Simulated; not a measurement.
# V2Ca6N6, PBE: a self-consistent calculation at fixed positions

Program: an electronic-structure code (development build), plane waves with its own PAW datasets. The cell is strained, with displaced atoms. It was generated, and needn't be a real material.

## Input

Lengths are in Å, energies in eV and positions fractional. Keys for the starting density, mixing and convergence are left out.

```yaml
crystal:
  lattice:
    - [6.823018, 0.06628, -0.084041]
    - [0.049969, 5.13666, 0.003882]
    - [1.234006, 0.017843, 6.630982]
  atoms:
    - { symbol: V, position: [0.790243, 0.245268, 0.305071] }
    - { symbol: V, position: [0.191053, 0.761763, 0.706744] }
    - { symbol: Ca, position: [0.401602, 0.214706, 0.906805] }
    - { symbol: Ca, position: [0.589872, 0.763103, 0.090717] }
    - { symbol: Ca, position: [0.921492, 0.248689, 0.843221] }
    - { symbol: Ca, position: [0.122813, 0.747254, 0.158474] }
    - { symbol: Ca, position: [0.341159, 0.24346, 0.398158] }
    - { symbol: Ca, position: [0.683585, 0.764629, 0.607482] }
    - { symbol: "N", position: [0.622192, 0.255905, 0.102945] }
    - { symbol: "N", position: [0.39127, 0.756002, 0.861323] }
    - { symbol: "N", position: [0.327496, 0.73309, 0.416965] }
    - { symbol: "N", position: [0.694546, 0.290026, 0.561501] }
    - { symbol: "N", position: [0.932422, 0.775577, 0.804108] }
    - { symbol: "N", position: [0.05886, 0.245024, 0.185134] }
kpoints:
  mp_grid: { grid: [3, 4, 3], shift: [0.5, 0.5, 0.0] }
magnetization:
  spin_polarized: false
scf:
  occupations: { method: fermi_dirac }
hamiltonian:
  pseudopotentials: { kind: paw }
  xc: pbe
basis:
  ecutwfc: 420
```

## Result

- Free energy: -19043.1115 eV per cell, -1360.2222 eV per atom (its zero depends on the PAW datasets)
- Energy extrapolated to zero smearing: -19043.0959 eV per cell
- Valence electrons: 116
- k-points at the start of the run: 18
- Spin: not polarised

Electrons near each atom are the smooth valence density's integral over a sphere (radii in Å: V 1.40, Ca 1.40, N 1.02). The spheres may overlap, only waves up to 11 Å⁻¹ are summed, and the values aren't ionic charges.

| Atom | Electrons |
|---|---|
| V 1 | 13.21 |
| V 2 | 13.08 |
| Ca 3 | 8.70 |
| Ca 4 | 8.65 |
| Ca 5 | 8.55 |
| Ca 6 | 8.56 |
| Ca 7 | 8.52 |
| Ca 8 | 8.59 |
| N 9 | 4.87 |
| N 10 | 4.92 |
| N 11 | 4.70 |
| N 12 | 4.85 |
| N 13 | 4.88 |
| N 14 | 4.77 |

Long-wave Fourier components of the smooth valence density, as its integral over the cell times exp(-iG·r), in electrons:

| h k l | d, Å | Re | Im |
|---|---|---|---|
| 1 0 0 | 6.722 | -3.71 | -0.42 |
| 0 0 1 | 6.646 | 4.85 | 0.83 |
| 1 0 1 | 5.190 | 7.04 | 0.47 |
| 0 1 0 | 5.136 | 3.76 | 0.19 |
| 1 0 -1 | 4.368 | -4.17 | -4.46 |
| 1 1 0 | 4.119 | 16.6 | -1.50 |
| 0 1 1 | 4.067 | -15.7 | 2.04 |
| 0 1 -1 | 4.060 | 20.4 | -1.77 |
| 1 -1 0 | 4.045 | -17.5 | -0.69 |
| 1 1 1 | 3.680 | -4.84 | -3.69 |
| 1 -1 1 | 3.622 | 4.77 | 3.73 |
| 2 0 0 | 3.361 | -11.7 | -0.53 |
| 1 1 -1 | 3.345 | -1.63 | 0.65 |
| 0 0 2 | 3.323 | -11.9 | 1.49 |

This state isn't known to be the ground state.
